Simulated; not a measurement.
# FeF6Rb2K, PBE: a self-consistent calculation at fixed positions

Program: an electronic-structure code (development build), plane waves with its own PAW datasets. The cell matches entry 1518173 of the Crystallography Open Database, at 1.034 times its volume per atom.

## Input

Lengths are in Å, energies in eV and positions fractional. Keys for the starting density, mixing and convergence are left out.

```yaml
crystal:
  lattice:
    - [0.0, 4.484959, 4.484959]
    - [4.484959, 0.0, 4.484959]
    - [4.484959, 4.484959, 0.0]
  atoms:
    - { symbol: Fe, position: [0.0, 0.0, 0.0] }
    - { symbol: F, position: [0.7843, 0.2157, 0.2157] }
    - { symbol: F, position: [0.2157, 0.7843, 0.2157] }
    - { symbol: F, position: [0.2157, 0.7843, 0.7843] }
    - { symbol: F, position: [0.7843, 0.2157, 0.7843] }
    - { symbol: F, position: [0.2157, 0.2157, 0.7843] }
    - { symbol: F, position: [0.7843, 0.7843, 0.2157] }
    - { symbol: Rb, position: [0.25, 0.25, 0.25] }
    - { symbol: Rb, position: [0.75, 0.75, 0.75] }
    - { symbol: K, position: [0.5, 0.5, 0.5] }
kpoints:
  mp_grid: { grid: [4, 4, 4], shift: [0.0, 0.0, 0.0] }
magnetization:
  spin_polarized: false
scf:
  occupations: { method: fermi_dirac }
  lower_state_search: "off"
hamiltonian:
  pseudopotentials: { kind: paw }
  xc: pbe
total_charge: -2
basis:
  ecutwfc: 420
```

## Result

- Free energy: -17396.8700 eV per cell, -1739.6870 eV per atom (its zero depends on the PAW datasets)
- Energy extrapolated to zero smearing: -17396.8109 eV per cell
- Valence electrons: 87
- k-points at the start of the run: 8
- Spin: not polarised

Electrons near each atom are the smooth valence density's integral over a sphere (radii in Å: Fe 1.40, F 0.96, Rb 1.40, K 1.40). The spheres may overlap, only waves up to 11 Å⁻¹ are summed, and the values aren't ionic charges.

| Atom | Electrons |
|---|---|
| Fe 1 | 16.69 |
| F 2 | 6.73 |
| F 3 | 6.73 |
| F 4 | 6.73 |
| F 5 | 6.73 |
| F 6 | 6.73 |
| F 7 | 6.73 |
| Rb 8 | 7.49 |
| Rb 9 | 7.49 |
| K 10 | 7.99 |

Long-wave Fourier components of the smooth valence density, as its integral over the cell times exp(-iG·r), in electrons:

| h k l | d, Å | Re | Im |
|---|---|---|---|
| 0 0 1 | 5.179 | 15.4 | 0.00 |
| 0 1 0 | 5.179 | 15.4 | 0.00 |
| 1 0 0 | 5.179 | 15.4 | 0.00 |
| 1 1 1 | 5.179 | 15.4 | 0.00 |
| 0 1 1 | 4.485 | 22.1 | 0.00 |
| 1 0 1 | 4.485 | 22.1 | 0.00 |
| 1 1 0 | 4.485 | 22.1 | 0.00 |
| 1 2 1 | 3.171 | 16.6 | 0.00 |
| 2 1 1 | 3.171 | 16.6 | 0.00 |
| 0 1 -1 | 3.171 | 16.6 | 0.00 |
| 1 0 -1 | 3.171 | 16.6 | 0.00 |
| 1 1 2 | 3.171 | 16.6 | 0.00 |
| 1 -1 0 | 3.171 | 16.6 | 0.00 |
| 0 1 2 | 2.704 | 4.39 | 0.00 |

This state isn't known to be the ground state.
